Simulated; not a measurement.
# Ce3NCr, PBE: a self-consistent calculation at fixed positions

Program: an electronic-structure code (development build), plane waves with its own PAW datasets. The cell is a known structure type with other elements put in, then strained and with its atoms displaced. It was generated, and needn't be a real material.

## Input

Lengths are in Å, energies in eV and positions fractional. Keys for the starting density, mixing and convergence are left out.

```yaml
crystal:
  lattice:
    - [4.67234, -0.019788, 0.083121]
    - [-0.019788, 4.686979, -0.03042]
    - [0.083121, -0.03042, 4.810718]
  atoms:
    - { symbol: Ce, position: [0.501583, 0.496561, 0.006082] }
    - { symbol: Ce, position: [0.01109, 0.491028, 0.518591] }
    - { symbol: Ce, position: [0.497694, 0.015358, 0.509045] }
    - { symbol: "N", position: [0.523916, 0.49907, 0.488539] }
    - { symbol: Cr, position: [0.003191, 0.017307, 0.011111] }
kpoints:
  mp_grid: { grid: [4, 4, 4], shift: [0.5, 0.0, 0.5] }
magnetization:
  spin_polarized: false
scf:
  occupations: { method: gaussian, width: 0.1395 }
  lower_state_search: "off"
hamiltonian:
  pseudopotentials: { kind: paw }
  xc: pbe
basis:
  ecutwfc: 420
```

## Result

- Free energy: -23489.0865 eV per cell, -4697.8173 eV per atom (its zero depends on the PAW datasets)
- Energy extrapolated to zero smearing: -23489.0361 eV per cell
- Valence electrons: 55
- k-points at the start of the run: 32
- Spin: not polarised

Electrons near each atom are the smooth valence density's integral over a sphere (radii in Å: Ce 1.40, N 1.02, Cr 1.40). The spheres may overlap, only waves up to 11 Å⁻¹ are summed, and the values aren't ionic charges.

| Atom | Electrons |
|---|---|
| Ce 1 | 9.54 |
| Ce 2 | 9.59 |
| Ce 3 | 9.58 |
| N 4 | 5.02 |
| Cr 5 | 13.01 |

Long-wave Fourier components of the smooth valence density, as its integral over the cell times exp(-iG·r), in electrons:

| h k l | d, Å | Re | Im |
|---|---|---|---|
| 0 0 1 | 4.808 | -0.53 | -0.05 |
| 0 1 0 | 4.687 | -0.56 | -2.72 |
| 1 0 0 | 4.670 | -0.43 | -0.18 |
| 1 0 1 | 3.410 | 8.39 | -0.14 |
| 0 1 -1 | 3.377 | 8.27 | 0.18 |
| 0 1 1 | 3.335 | 8.24 | -0.90 |
| 1 -1 0 | 3.322 | 8.33 | 0.22 |
| 1 1 0 | 3.295 | 8.23 | -1.26 |
| 1 0 -1 | 3.293 | 8.24 | -0.35 |
| 1 -1 1 | 2.777 | 17.3 | -0.55 |
| 1 1 1 | 2.738 | 16.8 | -2.64 |
| 1 1 -1 | 2.698 | 16.6 | 0.62 |
| 1 -1 -1 | 2.691 | 16.4 | 2.69 |
| 0 0 2 | 2.404 | 18.9 | -1.87 |

This state isn't known to be the ground state.
